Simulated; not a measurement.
# Bi4P4Te4, PBE with spin-orbit coupling: a self-consistent calculation at fixed positions

Program: an electronic-structure code (development build), plane waves with its own PAW datasets. The cell is a known structure type with other elements put in, at an estimated volume. It was generated, and needn't be a real material.

## Input

Lengths are in Å, energies in eV and positions fractional. Keys for the starting density, mixing and convergence are left out.

```yaml
crystal:
  lattice:
    - [18.073396, 0.0, 0.0]
    - [0.0, 4.130975, 0.0]
    - [0.0, 0.0, 4.144264]
  atoms:
    - { symbol: Bi, position: [0.50068, 0.75, 0.2341] }
    - { symbol: Bi, position: [0.99932, 0.25, 0.7341] }
    - { symbol: Bi, position: [0.00068, 0.75, 0.2659] }
    - { symbol: Bi, position: [0.49932, 0.25, 0.7659] }
    - { symbol: P, position: [0.36143, 0.25, 0.2639] }
    - { symbol: P, position: [0.13857, 0.75, 0.7639] }
    - { symbol: P, position: [0.86143, 0.25, 0.2361] }
    - { symbol: P, position: [0.63857, 0.75, 0.7361] }
    - { symbol: Te, position: [0.18658, 0.25, 0.2639] }
    - { symbol: Te, position: [0.31342, 0.75, 0.7639] }
    - { symbol: Te, position: [0.68658, 0.25, 0.2361] }
    - { symbol: Te, position: [0.81342, 0.75, 0.7361] }
kpoints:
  mp_grid: { grid: [1, 4, 4], shift: [0.5, 0.0, 0.5] }
magnetization:
  noncollinear: true
  spin_orbit: true
scf:
  occupations: { method: fermi_dirac, width: 0.0321 }
hamiltonian:
  pseudopotentials: { kind: paw_fr }
  xc: pbe
basis:
  ecutwfc: 420
```

## Result

- Free energy: -80699.8154 eV per cell, -6724.9846 eV per atom (its zero depends on the PAW datasets)
- Energy extrapolated to zero smearing: -80699.8062 eV per cell
- Valence electrons: 144
- k-points at the start of the run: 6
- Spin: spinor wavefunctions, with every site's spin moment under 0.01 μB

Electrons near each atom are the smooth valence density's integral over a sphere (radii in Å: Bi 1.40, P 1.39, Te 1.40). The spheres may overlap, only waves up to 11 Å⁻¹ are summed, and the values aren't ionic charges.

| Atom | Electrons |
|---|---|
| Bi 1 | 12.99 |
| Bi 2 | 12.99 |
| Bi 3 | 12.99 |
| Bi 4 | 12.99 |
| P 5 | 4.01 |
| P 6 | 4.01 |
| P 7 | 4.01 |
| P 8 | 4.01 |
| Te 9 | 13.90 |
| Te 10 | 13.90 |
| Te 11 | 13.90 |
| Te 12 | 13.90 |

Long-wave Fourier components of the smooth valence density, as its integral over the cell times exp(-iG·r), in electrons:

| h k l | d, Å | Re | Im |
|---|---|---|---|
| 2 0 0 | 9.037 | 10.4 | 0.00 |
| 4 0 0 | 4.518 | 30.7 | 0.00 |
| 1 0 1 | 4.039 | -5.02 | 0.00 |
| 1 0 -1 | 4.039 | -5.02 | 0.00 |
| 2 0 1 | 3.767 | -21.9 | 0.00 |
| 2 0 -1 | 3.767 | 21.9 | 0.00 |
| 2 1 0 | 3.757 | -21.4 | 0.00 |
| 2 -1 0 | 3.757 | 21.4 | 0.00 |
| 3 0 1 | 3.414 | -0.87 | 0.00 |
| 3 0 -1 | 3.414 | -0.87 | 0.00 |
| 4 0 1 | 3.054 | 35.0 | 0.00 |
| 4 0 -1 | 3.054 | -35.0 | 0.00 |
| 4 1 0 | 3.049 | 36.1 | 0.00 |
| 4 -1 0 | 3.049 | -36.1 | 0.00 |

This state isn't known to be the ground state.
